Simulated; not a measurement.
# Te4K4Mn2, a composed functional: a self-consistent calculation at fixed positions

Program: an electronic-structure code (development build), plane waves with its own PAW datasets. The cell is a slab in vacuum. It was generated, and needn't be a real material.

## Input

Lengths are in Å, energies in eV and positions fractional. Keys for the starting density, mixing and convergence are left out.

```yaml
crystal:
  lattice:
    - [8.402436, 0.0, 0.0]
    - [3.540976, -6.524369, 0.0]
    - [0.0, 0.0, 21.88954333]
  atoms:
    - { symbol: Te, position: [0.423951, 0.488649, 0.61168674] }
    - { symbol: Te, position: [0.144846, 0.706526, 0.38831326] }
    - { symbol: Te, position: [0.992652, 0.205481, 0.53096388] }
    - { symbol: Te, position: [0.625113, 0.982829, 0.4641724] }
    - { symbol: K, position: [0.239008, 0.215486, 0.40435679] }
    - { symbol: K, position: [0.378202, 0.990272, 0.59520124] }
    - { symbol: K, position: [0.55913, 0.569086, 0.45521787] }
    - { symbol: K, position: [0.038065, 0.64994, 0.54698141] }
    - { symbol: Mn, position: [0.893417, 0.054606, 0.43359603] }
    - { symbol: Mn, position: [0.685648, 0.146051, 0.56876065] }
kpoints:
  mp_grid: { grid: [3, 3, 1], shift: [0.0, 0.5, 0.0] }
magnetization:
  spin_polarized: false
scf:
  occupations: { method: fermi_dirac, width: 0.0474 }
  lower_state_search: "off"
hamiltonian:
  pseudopotentials: { kind: paw }
  xc: { exchange: { b88: 0.69, rpbe: 0.31 }, correlation: pbe }
efield:
  axis: 3
  dipole_correction: true
  amplitude: 0.266
basis:
  ecutwfc: 420
```

## Result

- Free energy: -41968.1053 eV per cell, -4196.8105 eV per atom (its zero depends on the PAW datasets)
- Energy extrapolated to zero smearing: -41968.0154 eV per cell
- Valence electrons: 130
- k-points at the start of the run: 5
- Spin: not polarised

Electrons near each atom are the smooth valence density's integral over a sphere (radii in Å: Te 1.40, K 1.40, Mn 1.40). The spheres may overlap, only waves up to 11 Å⁻¹ are summed, and the values aren't ionic charges.

| Atom | Electrons |
|---|---|
| Te 1 | 14.12 |
| Te 2 | 14.12 |
| Te 3 | 14.13 |
| Te 4 | 14.17 |
| K 5 | 7.85 |
| K 6 | 7.84 |
| K 7 | 7.83 |
| K 8 | 7.84 |
| Mn 9 | 14.13 |
| Mn 10 | 14.04 |

Long-wave Fourier components of the smooth valence density, as its integral over the cell times exp(-iG·r), in electrons:

| h k l | d, Å | Re | Im |
|---|---|---|---|
| 0 0 1 | 21.890 | -114 | -0.29 |
| 0 0 2 | 10.945 | 72.5 | 0.50 |
| 1 0 0 | 7.385 | 0.97 | 1.97 |
| 0 0 3 | 7.296 | -23.6 | -0.68 |
| 1 0 1 | 6.997 | -5.12 | -21.4 |
| 1 0 -1 | 6.997 | 0.59 | 8.68 |
| 1 1 0 | 6.738 | 24.1 | 24.8 |
| 0 1 0 | 6.524 | 18.9 | -12.5 |
| 1 1 1 | 6.439 | -17.1 | -17.7 |
| 1 1 -1 | 6.439 | -21.8 | -22.0 |
| 0 1 1 | 6.253 | -9.77 | 6.09 |
| 0 1 -1 | 6.253 | -29.5 | 19.8 |
| 1 0 2 | 6.122 | 8.82 | 37.3 |
| 1 0 -2 | 6.122 | 1.88 | -4.49 |

This state isn't known to be the ground state.
